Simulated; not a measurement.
# Na4Hg4, a composed functional: a self-consistent calculation at fixed positions

Program: an electronic-structure code (development build), plane waves with its own PAW datasets. The cell is strained, with displaced atoms. It was generated, and needn't be a real material.

## Input

Lengths are in Å, energies in eV and positions fractional. Keys for the starting density, mixing and convergence are left out.

```yaml
crystal:
  lattice:
    - [3.73418, 5.530917, -0.052644]
    - [3.703108, -5.510212, 0.015378]
    - [0.027004, 0.032844, -5.392146]
  atoms:
    - { symbol: Na, position: [0.366055, 0.623686, 0.753631] }
    - { symbol: Na, position: [0.639165, 0.367854, 0.2578] }
    - { symbol: Hg, position: [0.289035, 0.120722, 0.757012] }
    - { symbol: Hg, position: [0.695723, 0.87103, 0.24468] }
    - { symbol: Hg, position: [0.127321, 0.295993, 0.25018] }
    - { symbol: Hg, position: [0.876175, 0.688754, 0.75987] }
    - { symbol: Na, position: [0.812884, 0.190849, 0.753669] }
    - { symbol: Na, position: [0.19348, 0.816546, 0.255118] }
kpoints:
  mp_grid: { grid: [3, 3, 4], shift: [0.5, 0.0, 0.5] }
magnetization:
  spin_polarized: false
scf:
  occupations: { method: fermi_dirac }
  lower_state_search: "off"
hamiltonian:
  pseudopotentials: { kind: paw }
  xc:
    exchange: { pbe: { weight: 1.0, kappa: 0.474, mu: 0.1666 } }
    correlation: lyp
basis:
  ecutwfc: 420
```

## Result

- Free energy: -60717.0540 eV per cell, -7589.6318 eV per atom (its zero depends on the PAW datasets)
- Energy extrapolated to zero smearing: -60717.0064 eV per cell
- Valence electrons: 116
- k-points at the start of the run: 18
- Spin: not polarised

Electrons near each atom are the smooth valence density's integral over a sphere (radii in Å: Na 1.40, Hg 1.40). The spheres may overlap, only waves up to 11 Å⁻¹ are summed, and the values aren't ionic charges.

| Atom | Electrons |
|---|---|
| Na 1 | 8.24 |
| Na 2 | 8.24 |
| Hg 3 | 18.53 |
| Hg 4 | 18.52 |
| Hg 5 | 18.53 |
| Hg 6 | 18.53 |
| Na 7 | 8.26 |
| Na 8 | 8.26 |

Long-wave Fourier components of the smooth valence density, as its integral over the cell times exp(-iG·r), in electrons:

| h k l | d, Å | Re | Im |
|---|---|---|---|
| 1 0 0 | 6.184 | 10.1 | -0.72 |
| 0 1 0 | 6.152 | 8.33 | -0.36 |
| 1 -1 0 | 5.520 | 18.4 | -0.50 |
| 0 0 1 | 5.392 | 2.08 | -0.03 |
| 1 0 1 | 4.095 | 5.40 | 2.20 |
| 0 1 1 | 4.058 | -3.63 | -0.61 |
| 0 1 -1 | 4.052 | 4.76 | 2.23 |
| 1 0 -1 | 4.034 | -4.51 | -1.22 |
| 1 -1 1 | 3.881 | 29.5 | -0.63 |
| 1 -1 -1 | 3.834 | -27.3 | 0.23 |
| 1 1 0 | 3.719 | -23.2 | -3.35 |
| 2 -1 0 | 3.306 | -2.38 | -4.08 |
| 1 -2 0 | 3.291 | -2.82 | 1.67 |
| 2 0 0 | 3.092 | -33.1 | -1.58 |

This state isn't known to be the ground state.
